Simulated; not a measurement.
# Ce4Pd4Pb2, r2SCAN: a self-consistent calculation at fixed positions

Program: an electronic-structure code (development build), plane waves with its own PAW datasets. The cell is strained, with displaced atoms. It was generated, and needn't be a real material.

## Input

Lengths are in Å, energies in eV and positions fractional. Keys for the starting density, mixing and convergence are left out.

```yaml
crystal:
  lattice:
    - [7.857393, 0.020125, -0.000736]
    - [0.020125, 7.74513, 0.023705]
    - [-0.000359, 0.011586, 3.80887]
  atoms:
    - { symbol: Ce, position: [0.174835, 0.693372, 0.531786] }
    - { symbol: Ce, position: [0.320969, 0.163613, 0.514915] }
    - { symbol: Ce, position: [0.815574, 0.320155, 0.443643] }
    - { symbol: Ce, position: [0.669198, 0.810815, 0.445132] }
    - { symbol: Pd, position: [0.363342, 0.867561, 0.048349] }
    - { symbol: Pd, position: [0.120429, 0.412133, 0.025492] }
    - { symbol: Pd, position: [0.642567, 0.126136, 0.941243] }
    - { symbol: Pd, position: [0.864249, 0.649589, 0.917847] }
    - { symbol: Pb, position: [0.974517, 0.024442, 0.070832] }
    - { symbol: Pb, position: [0.503505, 0.475397, 0.956835] }
kpoints:
  mp_grid: { grid: [3, 3, 5], shift: [0.0, 0.0, 0.0] }
magnetization:
  spin_polarized: false
scf:
  occupations: { method: cold, width: 0.0326 }
  lower_state_search: standard
hamiltonian:
  pseudopotentials: { kind: paw }
  xc: r2scan
basis:
  ecutwfc: 500
```

## Result

- Free energy: -78150.0363 eV per cell, -7815.0036 eV per atom (its zero depends on the PAW datasets)
- Energy extrapolated to zero smearing: -78150.0362 eV per cell
- Valence electrons: 148
- k-points at the start of the run: 23
- Spin: not polarised

Electrons near each atom are the smooth valence density's integral over a sphere (radii in Å: Ce 1.40, Pd 1.40, Pb 1.40). The spheres may overlap, only waves up to 11 Å⁻¹ are summed, and the values aren't ionic charges.

| Atom | Electrons |
|---|---|
| Ce 1 | 9.41 |
| Ce 2 | 9.30 |
| Ce 3 | 9.41 |
| Ce 4 | 9.42 |
| Pd 5 | 17.48 |
| Pd 6 | 17.38 |
| Pd 7 | 17.49 |
| Pd 8 | 17.47 |
| Pb 9 | 12.21 |
| Pb 10 | 12.17 |

Long-wave Fourier components of the smooth valence density, as its integral over the cell times exp(-iG·r), in electrons:

| h k l | d, Å | Re | Im |
|---|---|---|---|
| 1 0 0 | 7.857 | 1.01 | 3.80 |
| 0 1 0 | 7.745 | 0.05 | 2.42 |
| 1 1 0 | 5.530 | -10.3 | 4.08 |
| 1 -1 0 | 5.502 | -17.0 | 0.82 |
| 2 0 0 | 3.929 | -3.52 | 1.67 |
| 0 2 0 | 3.873 | 1.78 | -1.31 |
| 0 0 1 | 3.809 | 44.1 | 1.37 |
| 2 1 0 | 3.511 | -22.5 | 3.46 |
| 2 -1 0 | 3.496 | 15.5 | 9.81 |
| 1 2 0 | 3.481 | 24.5 | -10.4 |
| 1 -2 0 | 3.466 | -20.1 | -0.51 |
| 1 0 -1 | 3.428 | 8.19 | 4.87 |
| 1 0 1 | 3.427 | -6.48 | -1.58 |
| 0 1 1 | 3.426 | -2.82 | -7.28 |

This state isn't known to be the ground state.
